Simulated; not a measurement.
# Au6Cd10, a composed functional: a self-consistent calculation at fixed positions

Program: an electronic-structure code (development build), plane waves with its own PAW datasets. The cell is a known structure type with other elements put in, at an estimated volume, with no exact symmetry. It was generated, and needn't be a real material.

## Input

Lengths are in Å, energies in eV and positions fractional. Keys for the starting density, mixing and convergence are left out.

```yaml
crystal:
  lattice:
    - [-0.09803912, -0.0428428, 5.30945645]
    - [5.30224391, -5.48329675, 2.59940805]
    - [5.37978804, 5.46280177, -2.79592677]
  atoms:
    - { symbol: Au, position: [0.632818, 0.523962, 0.807491] }
    - { symbol: Au, position: [0.171445, 0.144121, 0.521677] }
    - { symbol: Au, position: [0.321291, 0.489726, 0.170699] }
    - { symbol: Au, position: [0.863725, 0.835342, 0.500571] }
    - { symbol: Au, position: [0.252881, 0.017745, 0.975141] }
    - { symbol: Au, position: [0.748219, 0.966379, 0.002793] }
    - { symbol: Cd, position: [0.228086, 0.839113, 0.301678] }
    - { symbol: Cd, position: [0.057855, 0.676172, 0.84286] }
    - { symbol: Cd, position: [0.823898, 0.151274, 0.683342] }
    - { symbol: Cd, position: [0.887166, 0.299986, 0.146855] }
    - { symbol: Cd, position: [0.348834, 0.312594, 0.84346] }
    - { symbol: Cd, position: [0.391619, 0.865204, 0.689737] }
    - { symbol: Cd, position: [0.737789, 0.670437, 0.123968] }
    - { symbol: Cd, position: [0.54461, 0.148703, 0.319623] }
    - { symbol: Cd, position: [0.769571, 0.473229, 0.493251] }
    - { symbol: Cd, position: [0.25116, 0.497177, 0.514576] }
kpoints:
  mp_grid: { grid: [4, 3, 3], shift: [0.5, 0.5, 0.0] }
magnetization:
  spin_polarized: false
scf:
  occupations: { method: fermi_dirac, width: 0.0134 }
  lower_state_search: "off"
hamiltonian:
  pseudopotentials: { kind: paw }
  xc: { exchange: { slater: 0.22, b88: 0.78 }, correlation: pbe }
basis:
  ecutwfc: 420
```

## Result

- Free energy: -160862.8694 eV per cell, -10053.9293 eV per atom (its zero depends on the PAW datasets)
- Energy extrapolated to zero smearing: -160862.8681 eV per cell
- Valence electrons: 314
- k-points at the start of the run: 18
- Spin: not polarised

Electrons near each atom are the smooth valence density's integral over a sphere (radii in Å: Au 1.40, Cd 1.40). The spheres may overlap, only waves up to 11 Å⁻¹ are summed, and the values aren't ionic charges.

| Atom | Electrons |
|---|---|
| Au 1 | 18.01 |
| Au 2 | 17.98 |
| Au 3 | 17.86 |
| Au 4 | 17.85 |
| Au 5 | 17.98 |
| Au 6 | 18.00 |
| Cd 7 | 18.73 |
| Cd 8 | 18.77 |
| Cd 9 | 18.88 |
| Cd 10 | 18.71 |
| Cd 11 | 18.83 |
| Cd 12 | 18.97 |
| Cd 13 | 18.81 |
| Cd 14 | 18.76 |
| Cd 15 | 18.90 |
| Cd 16 | 18.97 |

Long-wave Fourier components of the smooth valence density, as its integral over the cell times exp(-iG·r), in electrons:

| h k l | d, Å | Re | Im |
|---|---|---|---|
| 0 1 0 | 7.644 | -3.47 | -1.24 |
| 0 0 1 | 7.612 | -5.81 | 9.66 |
| 0 1 -1 | 5.451 | 3.00 | 4.70 |
| 0 1 1 | 5.338 | 0.56 | 8.46 |
| 1 0 -1 | 4.823 | -14.0 | 8.33 |
| 1 1 -1 | 4.802 | -13.4 | 0.55 |
| 1 0 0 | 4.741 | -0.10 | -4.06 |
| 1 1 0 | 4.683 | 5.56 | 2.73 |
| 0 2 0 | 3.822 | 14.5 | -0.84 |
| 0 0 2 | 3.806 | 7.41 | -6.80 |
| 1 1 -2 | 3.635 | 2.29 | 7.00 |
| 1 0 -2 | 3.627 | 2.22 | 24.6 |
| 1 -1 -1 | 3.608 | 8.98 | -11.1 |
| 1 -1 0 | 3.590 | 2.87 | -15.9 |

This state isn't known to be the ground state.
